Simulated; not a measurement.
# NaI, PBE: a self-consistent calculation at fixed positions

Program: an electronic-structure code (development build), plane waves with its own PAW datasets. The cell matches entry 9008681 of the Crystallography Open Database, at 1.007 times its volume per atom.

## Input

Lengths are in Å, energies in eV and positions fractional. Keys for the starting density, mixing and convergence are left out.

```yaml
crystal:
  lattice:
    - [0.0, 3.243529, 3.243529]
    - [3.243529, 0.0, 3.243529]
    - [3.243529, 3.243529, 0.0]
  atoms:
    - { symbol: Na, position: [0.0, 0.0, 0.0] }
    - { symbol: I, position: [0.5, 0.5, 0.5] }
kpoints:
  mp_grid: { grid: [5, 5, 5], shift: [0.0, 0.0, 0.0] }
magnetization:
  spin_polarized: false
scf:
  occupations: { method: fermi_dirac }
  lower_state_search: "off"
hamiltonian:
  pseudopotentials: { kind: paw }
  xc: pbe
basis:
  ecutwfc: 420
```

## Result

- Free energy: -9001.8829 eV per cell, -4500.9415 eV per atom (its zero depends on the PAW datasets)
- Energy extrapolated to zero smearing: -9001.8829 eV per cell
- Valence electrons: 26
- k-points at the start of the run: 10
- Spin: not polarised

Electrons near each atom are the smooth valence density's integral over a sphere (radii in Å: Na 1.40, I 1.40). The spheres may overlap, only waves up to 11 Å⁻¹ are summed, and the values aren't ionic charges.

| Atom | Electrons |
|---|---|
| Na 1 | 8.18 |
| I 2 | 15.16 |

Long-wave Fourier components of the smooth valence density, as its integral over the cell times exp(-iG·r), in electrons:

| h k l | d, Å | Re | Im |
|---|---|---|---|
| 0 0 1 | 3.745 | -4.84 | 0.00 |
| 0 1 0 | 3.745 | -4.84 | 0.00 |
| 1 0 0 | 3.745 | -4.84 | 0.00 |
| 1 1 1 | 3.745 | -4.84 | 0.00 |
| 0 1 1 | 3.244 | 17.6 | 0.00 |
| 1 0 1 | 3.244 | 17.6 | 0.00 |
| 1 1 0 | 3.244 | 17.6 | 0.00 |
| 0 1 -1 | 2.293 | 13.5 | 0.00 |
| 1 0 -1 | 2.293 | 13.5 | 0.00 |
| 1 1 2 | 2.293 | 13.5 | 0.00 |
| 1 2 1 | 2.293 | 13.5 | 0.00 |
| 1 -1 0 | 2.293 | 13.5 | 0.00 |
| 2 1 1 | 2.293 | 13.5 | 0.00 |
| 0 1 2 | 1.956 | -1.00 | 0.00 |

This state isn't known to be the ground state.
